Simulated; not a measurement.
# Br8Pb4, a composed functional: a self-consistent calculation at fixed positions

Program: an electronic-structure code (development build), plane waves with its own PAW datasets. The cell matches entry 1530324 of the Crystallography Open Database, at 0.974 times its volume per atom.

## Input

Lengths are in Å, energies in eV and positions fractional. Keys for the starting density, mixing and convergence are left out.

```yaml
crystal:
  lattice:
    - [7.988737, 0.0, 0.0]
    - [0.0, 9.456824, 0.0]
    - [0.0, 0.0, 4.690644]
  atoms:
    - { symbol: Br, position: [0.8576, 0.0778, 0.25] }
    - { symbol: Br, position: [0.1424, 0.9222, 0.75] }
    - { symbol: Br, position: [0.3576, 0.4222, 0.25] }
    - { symbol: Br, position: [0.6424, 0.5778, 0.75] }
    - { symbol: Br, position: [0.4807, 0.8376, 0.25] }
    - { symbol: Br, position: [0.5193, 0.1624, 0.75] }
    - { symbol: Br, position: [0.9807, 0.6624, 0.25] }
    - { symbol: Br, position: [0.0193, 0.3376, 0.75] }
    - { symbol: Pb, position: [0.2657, 0.0884, 0.25] }
    - { symbol: Pb, position: [0.7343, 0.9116, 0.75] }
    - { symbol: Pb, position: [0.7657, 0.4116, 0.25] }
    - { symbol: Pb, position: [0.2343, 0.5884, 0.75] }
kpoints:
  mp_grid: { grid: [3, 2, 4], shift: [0.5, 0.0, 0.5] }
magnetization:
  spin_polarized: false
scf:
  occupations: { method: fermi_dirac }
  lower_state_search: "off"
hamiltonian:
  pseudopotentials: { kind: paw }
  xc: { exchange: rpw86, correlation: lyp }
basis:
  ecutwfc: 420
```

## Result

- Free energy: -70452.4223 eV per cell, -5871.0352 eV per atom (its zero depends on the PAW datasets)
- Energy extrapolated to zero smearing: -70452.4223 eV per cell
- Valence electrons: 112
- k-points at the start of the run: 8
- Spin: not polarised

Electrons near each atom are the smooth valence density's integral over a sphere (radii in Å: Br 1.40, Pb 1.40). The spheres may overlap, only waves up to 11 Å⁻¹ are summed, and the values aren't ionic charges.

| Atom | Electrons |
|---|---|
| Br 1 | 6.10 |
| Br 2 | 6.10 |
| Br 3 | 6.10 |
| Br 4 | 6.10 |
| Br 5 | 6.08 |
| Br 6 | 6.08 |
| Br 7 | 6.08 |
| Br 8 | 6.08 |
| Pb 9 | 11.80 |
| Pb 10 | 11.80 |
| Pb 11 | 11.80 |
| Pb 12 | 11.80 |

Long-wave Fourier components of the smooth valence density, as its integral over the cell times exp(-iG·r), in electrons:

| h k l | d, Å | Re | Im |
|---|---|---|---|
| 1 1 0 | 6.103 | -3.11 | 0.00 |
| 1 -1 0 | 6.103 | -3.11 | 0.00 |
| 0 2 0 | 4.728 | 20.5 | 0.00 |
| 0 1 1 | 4.202 | -13.5 | 0.00 |
| 0 1 -1 | 4.202 | 13.5 | 0.00 |
| 1 2 0 | 4.069 | -20.6 | 0.00 |
| 1 -2 0 | 4.069 | 20.6 | 0.00 |
| 2 0 0 | 3.994 | -23.8 | 0.00 |
| 1 1 1 | 3.719 | -20.2 | 0.00 |
| 1 1 -1 | 3.719 | 20.2 | 0.00 |
| 1 -1 1 | 3.719 | -20.2 | 0.00 |
| 1 -1 -1 | 3.719 | 20.2 | 0.00 |
| 2 1 0 | 3.680 | 7.61 | 0.00 |
| 2 -1 0 | 3.680 | -7.61 | 0.00 |

This state isn't known to be the ground state.
